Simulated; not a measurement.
# Gd2Cl2S4H4, a composed functional: a self-consistent calculation at fixed positions

Program: an electronic-structure code (development build), plane waves with its own PAW datasets. The cell is a known structure type with other elements put in, then strained and with its atoms displaced. It was generated, and needn't be a real material.

## Input

Lengths are in Å, energies in eV and positions fractional. Keys for the starting density, mixing and convergence are left out.

```yaml
crystal:
  lattice:
    - [6.610663, 0.258667, -0.310648]
    - [0.157251, 4.162527, 0.02628]
    - [-2.906079, -0.057399, 7.362935]
  atoms:
    - { symbol: Gd, position: [0.29999, 0.266665, 0.118063] }
    - { symbol: Gd, position: [0.699826, 0.767599, 0.865636] }
    - { symbol: Cl, position: [0.242269, 0.744245, 0.43789] }
    - { symbol: Cl, position: [0.744927, 0.268038, 0.557982] }
    - { symbol: S, position: [0.088297, 0.767553, 0.913287] }
    - { symbol: S, position: [0.91886, 0.27075, 0.100706] }
    - { symbol: H, position: [0.10347, 0.752617, 0.77856] }
    - { symbol: H, position: [0.87577, 0.253152, 0.219005] }
    - { symbol: S, position: [0.581553, 0.765477, 0.171299] }
    - { symbol: S, position: [0.433436, 0.254921, 0.841855] }
    - { symbol: H, position: [0.685625, 0.788982, 0.287912] }
    - { symbol: H, position: [0.302976, 0.257973, 0.713845] }
kpoints:
  mp_grid: { grid: [3, 4, 3], shift: [0.5, 0.5, 0.5] }
magnetization:
  spin_polarized: false
scf:
  occupations: { method: fermi_dirac }
  lower_state_search: standard
hamiltonian:
  pseudopotentials: { kind: paw }
  xc: { exchange: r2scan, correlation: pbe }
basis:
  ecutwfc: 500
```

## Result

- Free energy: -24530.2179 eV per cell, -2044.1848 eV per atom (its zero depends on the PAW datasets)
- Energy extrapolated to zero smearing: -24530.0812 eV per cell
- Valence electrons: 78
- k-points at the start of the run: 18
- Spin: not polarised

Electrons near each atom are the smooth valence density's integral over a sphere (radii in Å: Gd 1.40, Cl 1.28, S 1.32, H 0.66). The spheres may overlap, only waves up to 11 Å⁻¹ are summed, and the values aren't ionic charges.

| Atom | Electrons |
|---|---|
| Gd 1 | 15.92 |
| Gd 2 | 15.88 |
| Cl 3 | 6.18 |
| Cl 4 | 6.19 |
| S 5 | 6.05 |
| S 6 | 5.99 |
| H 7 | 1.03 |
| H 8 | 1.07 |
| S 9 | 6.09 |
| S 10 | 6.06 |
| H 11 | 1.36 |
| H 12 | 1.17 |

Long-wave Fourier components of the smooth valence density, as its integral over the cell times exp(-iG·r), in electrons:

| h k l | d, Å | Re | Im |
|---|---|---|---|
| 0 0 1 | 7.218 | 24.4 | 0.36 |
| 1 0 0 | 6.022 | -8.95 | 0.28 |
| 1 0 -1 | 5.988 | 11.9 | -0.55 |
| 0 1 0 | 4.153 | -0.33 | 0.02 |
| 1 0 1 | 3.903 | -16.6 | -1.65 |
| 1 0 -2 | 3.875 | 16.3 | -2.63 |
| 0 1 1 | 3.627 | -10.8 | 0.70 |
| 0 0 2 | 3.609 | 3.20 | 0.19 |
| 0 1 -1 | 3.572 | 12.0 | -2.56 |
| 1 1 0 | 3.549 | -14.2 | 2.54 |
| 1 1 -1 | 3.516 | -17.6 | 2.53 |
| 1 -1 -1 | 3.318 | 16.2 | 0.42 |
| 1 -1 0 | 3.302 | 13.1 | 1.61 |
| 2 0 -1 | 3.302 | -9.14 | 1.24 |

This state isn't known to be the ground state.
